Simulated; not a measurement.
# Sm2Te2, r2SCAN: a self-consistent calculation at fixed positions

Program: an electronic-structure code (development build), plane waves with its own PAW datasets. The cell is a known structure type with other elements put in, at an estimated volume. It was generated, and needn't be a real material.

## Input

Lengths are in Å, energies in eV and positions fractional. Keys for the starting density, mixing and convergence are left out.

```yaml
crystal:
  lattice:
    - [3.27484337, 3.27484337, 0.0]
    - [-3.27484337, 3.27484337, 0.0]
    - [0.0, 0.0, 6.54968674]
  atoms:
    - { symbol: Sm, position: [0.0, 0.0, 0.0], spin: 5.0 }
    - { symbol: Sm, position: [0.5, 0.5, 0.5], spin: 5.0 }
    - { symbol: Te, position: [0.0, 0.0, 0.5] }
    - { symbol: Te, position: [0.5, 0.5, 0.0] }
kpoints:
  mp_grid: { grid: [4, 4, 3], shift: [0.5, 0.5, 0.5] }
magnetization:
  spin_polarized: true
scf:
  occupations: { method: fermi_dirac }
hamiltonian:
  pseudopotentials: { kind: paw }
  xc: r2scan
basis:
  ecutwfc: 500
```

## Result

- Free energy: -30513.9345 eV per cell, -7628.4836 eV per atom (its zero depends on the PAW datasets)
- Energy extrapolated to zero smearing: -30513.8808 eV per cell
- Valence electrons: 64
- k-points at the start of the run: 6
- Spin: collinear
- Total spin moment of the cell: about 11.9 μB

Electrons near each atom are the smooth valence density's integral over a sphere (radii in Å: Sm 1.40, Te 1.40). The spheres may overlap, only waves up to 11 Å⁻¹ are summed, and the values aren't ionic charges. The spin moments are the program's own, from other spheres that don't overlap.

| Atom | Electrons | Spin moment, μB |
|---|---|---|
| Sm 1 | 13.72 | 5.83 |
| Sm 2 | 13.72 | 5.83 |
| Te 3 | 14.26 | -0.07 |
| Te 4 | 14.26 | -0.07 |

Long-wave Fourier components of the smooth valence density, as its integral over the cell times exp(-iG·r), in electrons:

| h k l | d, Å | Re | Im |
|---|---|---|---|
| 0 1 1 | 3.781 | -1.47 | 0.00 |
| 0 1 -1 | 3.781 | -1.47 | 0.00 |
| 1 0 1 | 3.781 | -1.47 | 0.00 |
| 1 0 -1 | 3.781 | -1.47 | 0.00 |
| 0 0 2 | 3.275 | 39.3 | 0.00 |
| 1 1 0 | 3.275 | 39.3 | 0.00 |
| 1 -1 0 | 3.275 | 39.3 | 0.00 |
| 0 2 0 | 2.316 | 27.5 | 0.00 |
| 1 1 2 | 2.316 | 27.5 | 0.00 |
| 1 1 -2 | 2.316 | 27.5 | 0.00 |
| 1 -1 2 | 2.316 | 27.5 | 0.00 |
| 1 -1 -2 | 2.316 | 27.5 | 0.00 |
| 2 0 0 | 2.316 | 27.5 | 0.00 |
| 0 1 3 | 1.975 | -1.26 | 0.00 |

This state isn't known to be the ground state. An open f shell has many self-consistent states, and a run often ends in a higher one.
